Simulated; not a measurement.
# P7Ba4Li, PBE: a self-consistent calculation at fixed positions

Program: an electronic-structure code (development build), plane waves with its own PAW datasets. The cell is a crystal's, with a point defect. It was generated, and needn't be a real material.

## Input

Lengths are in Å, energies in eV and positions fractional. Keys for the starting density, mixing and convergence are left out.

```yaml
crystal:
  lattice:
    - [7.857874, 0.14659, 0.030391]
    - [0.089957, 4.608036, -0.079941]
    - [0.035161, -0.150714, 8.922289]
  atoms:
    - { symbol: P, position: [0.0366, 0.254241, 0.185039] }
    - { symbol: P, position: [0.474619, 0.742124, 0.707901] }
    - { symbol: P, position: [0.529926, 0.283175, 0.315992] }
    - { symbol: P, position: [0.969261, 0.758827, 0.808926] }
    - { symbol: Ba, position: [0.286617, 0.286921, 0.865698] }
    - { symbol: Ba, position: [0.258928, 0.696215, 0.369968] }
    - { symbol: Ba, position: [0.745809, 0.28008, 0.624277] }
    - { symbol: Ba, position: [0.725019, 0.719947, 0.067012] }
    - { symbol: P, position: [0.632564, 0.296882, 0.895024] }
    - { symbol: Li, position: [0.83476, 0.709302, 0.422071] }
    - { symbol: P, position: [0.122438, 0.309851, 0.599183] }
    - { symbol: P, position: [0.359296, 0.76987, 0.082241] }
kpoints:
  mp_grid: { grid: [3, 4, 2], shift: [0.5, 0.0, 0.5] }
magnetization:
  spin_polarized: false
scf:
  occupations: { method: fermi_dirac, width: 0.0425 }
  lower_state_search: "off"
hamiltonian:
  pseudopotentials: { kind: paw }
  xc: pbe
basis:
  ecutwfc: 420
```

## Result

- Free energy: -29289.4046 eV per cell, -2440.7837 eV per atom (its zero depends on the PAW datasets)
- Energy extrapolated to zero smearing: -29289.3738 eV per cell
- Valence electrons: 78
- k-points at the start of the run: 12
- Spin: not polarised

Electrons near each atom are the smooth valence density's integral over a sphere (radii in Å: P 1.39, Ba 1.40, Li 1.40). The spheres may overlap, only waves up to 11 Å⁻¹ are summed, and the values aren't ionic charges.

| Atom | Electrons |
|---|---|
| P 1 | 4.00 |
| P 2 | 4.12 |
| P 3 | 4.11 |
| P 4 | 4.03 |
| Ba 5 | 7.56 |
| Ba 6 | 7.50 |
| Ba 7 | 7.56 |
| Ba 8 | 7.53 |
| P 9 | 4.53 |
| Li 10 | 2.35 |
| P 11 | 4.21 |
| P 12 | 4.20 |

Long-wave Fourier components of the smooth valence density, as its integral over the cell times exp(-iG·r), in electrons:

| h k l | d, Å | Re | Im |
|---|---|---|---|
| 0 0 1 | 8.918 | 3.49 | 4.87 |
| 1 0 0 | 7.853 | -5.21 | -0.86 |
| 1 0 1 | 5.920 | -6.97 | 1.42 |
| 1 0 -1 | 5.868 | -0.69 | 1.53 |
| 0 1 0 | 4.604 | -8.88 | -1.17 |
| 0 0 2 | 4.459 | -2.05 | 1.14 |
| 0 1 -1 | 4.149 | -6.92 | 3.14 |
| 1 1 0 | 4.040 | 1.24 | -0.40 |
| 0 1 1 | 4.034 | 9.73 | 2.30 |
| 2 0 0 | 3.927 | -11.1 | -0.46 |
| 1 -1 0 | 3.907 | 0.14 | 0.94 |
| 1 0 2 | 3.892 | 10.2 | 1.25 |
| 1 0 -2 | 3.863 | -10.5 | 6.90 |
| 1 1 -1 | 3.716 | -5.89 | 0.42 |

This state isn't known to be the ground state.
